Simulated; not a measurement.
# In2Ti3S2, LDA with spin-orbit coupling: a self-consistent calculation at fixed positions

Program: an electronic-structure code (development build), plane waves with its own PAW datasets. The cell is a known structure type with other elements put in, at an estimated volume. It was generated, and needn't be a real material.

## Input

Lengths are in Å, energies in eV and positions fractional. Keys for the starting density, mixing and convergence are left out.

```yaml
crystal:
  lattice:
    - [0.0, -3.154602, 4.531095]
    - [2.672034, -1.676815, -4.531095]
    - [3.031917, 1.676815, 4.531095]
  atoms:
    - { symbol: In, position: [0.0, 0.0, 0.0] }
    - { symbol: Ti, position: [0.0, 0.5, 0.5], spin: 1, spin_axis: [0.53155, 0.29397, 0.79438] }
    - { symbol: Ti, position: [0.5, 0.0, 0.5], spin: 1, spin_axis: [0.53155, 0.29397, 0.79438] }
    - { symbol: Ti, position: [0.0, 0.0, 0.5], spin: 1, spin_axis: [0.53155, 0.29397, 0.79438] }
    - { symbol: S, position: [0.721, 0.279, 0.837] }
    - { symbol: S, position: [0.279, 0.721, 0.163] }
    - { symbol: In, position: [0.5, 0.5, 0.5] }
kpoints:
  mp_grid: { grid: [4, 4, 4], shift: [0.0, 0.0, 0.5] }
magnetization:
  noncollinear: true
  spin_orbit: true
scf:
  occupations: { method: gaussian, width: 0.0485 }
hamiltonian:
  pseudopotentials: { kind: paw_fr }
  xc: lda
basis:
  ecutwfc: 420
```

## Result

- Free energy: -20012.0781 eV per cell, -2858.8683 eV per atom (its zero depends on the PAW datasets)
- Energy extrapolated to zero smearing: -20012.0746 eV per cell
- Valence electrons: 74
- k-points at the start of the run: 32
- Spin: spinor wavefunctions, with every site's spin moment under 0.01 μB

Electrons near each atom are the smooth valence density's integral over a sphere (radii in Å: In 1.40, Ti 1.40, S 1.32). The spheres may overlap, only waves up to 11 Å⁻¹ are summed, and the values aren't ionic charges.

| Atom | Electrons |
|---|---|
| In 1 | 11.62 |
| Ti 2 | 11.46 |
| Ti 3 | 11.46 |
| Ti 4 | 11.46 |
| S 5 | 5.60 |
| S 6 | 5.60 |
| In 7 | 11.74 |

Long-wave Fourier components of the smooth valence density, as its integral over the cell times exp(-iG·r), in electrons:

| h k l | d, Å | Re | Im |
|---|---|---|---|
| 0 0 1 | 4.730 | -24.5 | 0.00 |
| 1 0 0 | 4.531 | 7.91 | 0.00 |
| 0 1 0 | 4.531 | 7.91 | 0.00 |
| 1 -1 1 | 4.531 | 7.91 | 0.00 |
| 0 1 -1 | 3.965 | 2.71 | 0.00 |
| 1 0 1 | 3.965 | 2.71 | 0.00 |
| 1 -1 0 | 3.965 | 2.71 | 0.00 |
| 1 0 -1 | 2.849 | 10.9 | 0.00 |
| 0 1 1 | 2.849 | 10.9 | 0.00 |
| 1 -1 2 | 2.849 | 10.9 | 0.00 |
| 1 1 0 | 2.760 | 11.7 | 0.00 |
| 2 -1 1 | 2.760 | 11.7 | 0.00 |
| 1 -2 1 | 2.760 | 11.7 | 0.00 |
| 0 1 -2 | 2.441 | 3.45 | 0.00 |

This state isn't known to be the ground state.
